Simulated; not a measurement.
# Cu2F4, a composed functional: a self-consistent calculation at fixed positions

Program: an electronic-structure code (development build), plane waves with its own PAW datasets. The cell is strained, with displaced atoms. It was generated, and needn't be a real material.

## Input

Lengths are in Å, energies in eV and positions fractional. Keys for the starting density, mixing and convergence are left out.

```yaml
crystal:
  lattice:
    - [4.506651, 0.000275, 0.000198]
    - [0.000272, 4.454413, -0.001497]
    - [-0.378475, -0.00111, 3.238433]
  atoms:
    - { symbol: Cu, position: [0.995619, 0.985865, 0.970188], spin: 1.0 }
    - { symbol: Cu, position: [0.510682, 0.495051, 0.493271], spin: -1.0 }
    - { symbol: F, position: [0.302458, 0.300463, 0.063906] }
    - { symbol: F, position: [0.205815, 0.795758, 0.448916] }
    - { symbol: F, position: [0.710027, 0.700205, 0.956144] }
    - { symbol: F, position: [0.806939, 0.196673, 0.531355] }
kpoints:
  mp_grid: { grid: [4, 4, 6], shift: [0, 0, 0] }
magnetization:
  spin_polarized: true
scf:
  occupations: { method: fermi_dirac }
hamiltonian:
  pseudopotentials: { kind: paw }
  xc:
    exchange: pbe
    correlation: pbe
    exx: { coeff: 0.437, omega: 0.162 }
basis:
  ecutwfc: 420
```

## Result

- Free energy: -16480.1520 eV per cell, -2746.6920 eV per atom (its zero depends on the PAW datasets)
- Energy extrapolated to zero smearing: -16480.1520 eV per cell
- Valence electrons: 66
- k-points at the start of the run: 52
- Spin: collinear
- Total spin moment of the cell: about 0.0 μB

Electrons near each atom are the smooth valence density's integral over a sphere (radii in Å: Cu 1.40, F 0.96). The spheres may overlap, only waves up to 11 Å⁻¹ are summed, and the values aren't ionic charges. The spin moments are the program's own, from other spheres that don't overlap.

| Atom | Electrons | Spin moment, μB |
|---|---|---|
| Cu 1 | 19.15 | 0.86 |
| Cu 2 | 19.16 | -0.86 |
| F 3 | 6.84 | -0.01 |
| F 4 | 6.83 | 0.00 |
| F 5 | 6.85 | 0.01 |
| F 6 | 6.84 | 0.00 |

Long-wave Fourier components of the smooth valence density, as its integral over the cell times exp(-iG·r), in electrons:

| h k l | d, Å | Re | Im |
|---|---|---|---|
| 1 0 0 | 4.476 | 0.36 | 1.51 |
| 0 1 0 | 4.454 | -0.10 | 1.03 |
| 0 0 1 | 3.238 | -0.52 | 0.75 |
| 1 1 0 | 3.158 | 31.2 | 1.40 |
| 1 -1 0 | 3.157 | 31.4 | -2.17 |
| 1 0 -1 | 2.781 | 27.4 | -3.64 |
| 0 1 -1 | 2.620 | 21.7 | -1.25 |
| 0 1 1 | 2.619 | 19.7 | 5.03 |
| 1 0 1 | 2.490 | 14.9 | 2.97 |
| 1 1 -1 | 2.360 | -18.1 | 0.60 |
| 1 -1 -1 | 2.359 | 17.2 | -2.20 |
| 2 0 0 | 2.238 | 9.90 | 0.21 |
| 0 2 0 | 2.227 | 9.94 | 2.64 |
| 1 -1 1 | 2.174 | 13.8 | 1.37 |

This state isn't known to be the ground state.
